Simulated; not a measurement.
# CoO2H, PBE0: a self-consistent calculation at fixed positions

Program: an electronic-structure code (development build), plane waves with its own PAW datasets. The cell is strained, with displaced atoms. It was generated, and needn't be a real material.

## Input

Lengths are in Å, energies in eV and positions fractional. Keys for the starting density, mixing and convergence are left out.

```yaml
crystal:
  lattice:
    - [2.896375, -0.065457, -0.021026]
    - [-1.504876, 2.479645, 0.02009]
    - [-1.49941, 0.865367, 4.435726]
  atoms:
    - { symbol: Co, position: [0.968165, 0.985641, 0.024], spin: 3.0 }
    - { symbol: O, position: [0.375231, 0.609285, 0.209664] }
    - { symbol: O, position: [0.586258, 0.434099, 0.777358] }
    - { symbol: H, position: [0.481769, 0.493636, 0.487056] }
kpoints:
  mp_grid: { grid: [5, 5, 2], shift: [0, 0, 0] }
magnetization:
  spin_polarized: true
scf:
  occupations: { method: gaussian, width: 0.0563 }
hamiltonian:
  pseudopotentials: { kind: paw }
  xc: pbe0
basis:
  ecutwfc: 420
```

## Result

The hybrid ran on the mesh above. Its free energy and density were then corrected to a 7×7×4 mesh, by adding the change that a PBE run showed between the two meshes.

- Free energy: -6274.2591 eV per cell, -1568.5648 eV per atom (its zero depends on the PAW datasets)
- Valence electrons: 30
- k-points at the start of the run: 26
- Spin: collinear, with every site's spin moment under 0.01 μB

Electrons near each atom are the smooth valence density's integral over a sphere (radii in Å: Co 1.39, O 0.95, H 0.66). The spheres may overlap, only waves up to 11 Å⁻¹ are summed, and the values aren't ionic charges.

| Atom | Electrons |
|---|---|
| Co 1 | 17.97 |
| O 2 | 5.90 |
| O 3 | 5.75 |
| H 4 | 0.72 |

Long-wave Fourier components of the smooth valence density, as the integral over the cell of the density times exp(-iG·r), in electrons:

| h k l | d, Å | Re | Im |
|---|---|---|---|
| 0 0 1 | 4.422 | 15.8 | -2.07 |
| 1 -1 -1 | 2.504 | 4.04 | 1.50 |
| 0 1 0 | 2.401 | 4.18 | 1.86 |
| 1 0 0 | 2.398 | 4.49 | 1.40 |
| 1 -1 0 | 2.361 | 13.7 | 1.90 |
| 0 1 1 | 2.300 | 13.4 | -0.83 |
| 1 0 -1 | 2.298 | 13.5 | 3.90 |
| 0 0 2 | 2.211 | 3.92 | -3.55 |
| 1 -1 -2 | 2.034 | 4.90 | 3.09 |
| 0 1 -1 | 1.961 | 5.41 | 2.93 |
| 1 0 1 | 1.958 | 5.21 | -0.18 |
| 1 -1 1 | 1.821 | 13.4 | 1.09 |
| 0 1 2 | 1.804 | 13.3 | -2.16 |
| 1 0 -2 | 1.804 | 12.3 | 4.41 |

This state isn't known to be the ground state. A hybrid can settle in a wrong state on a partly filled d or f shell, so these values are doubtful.
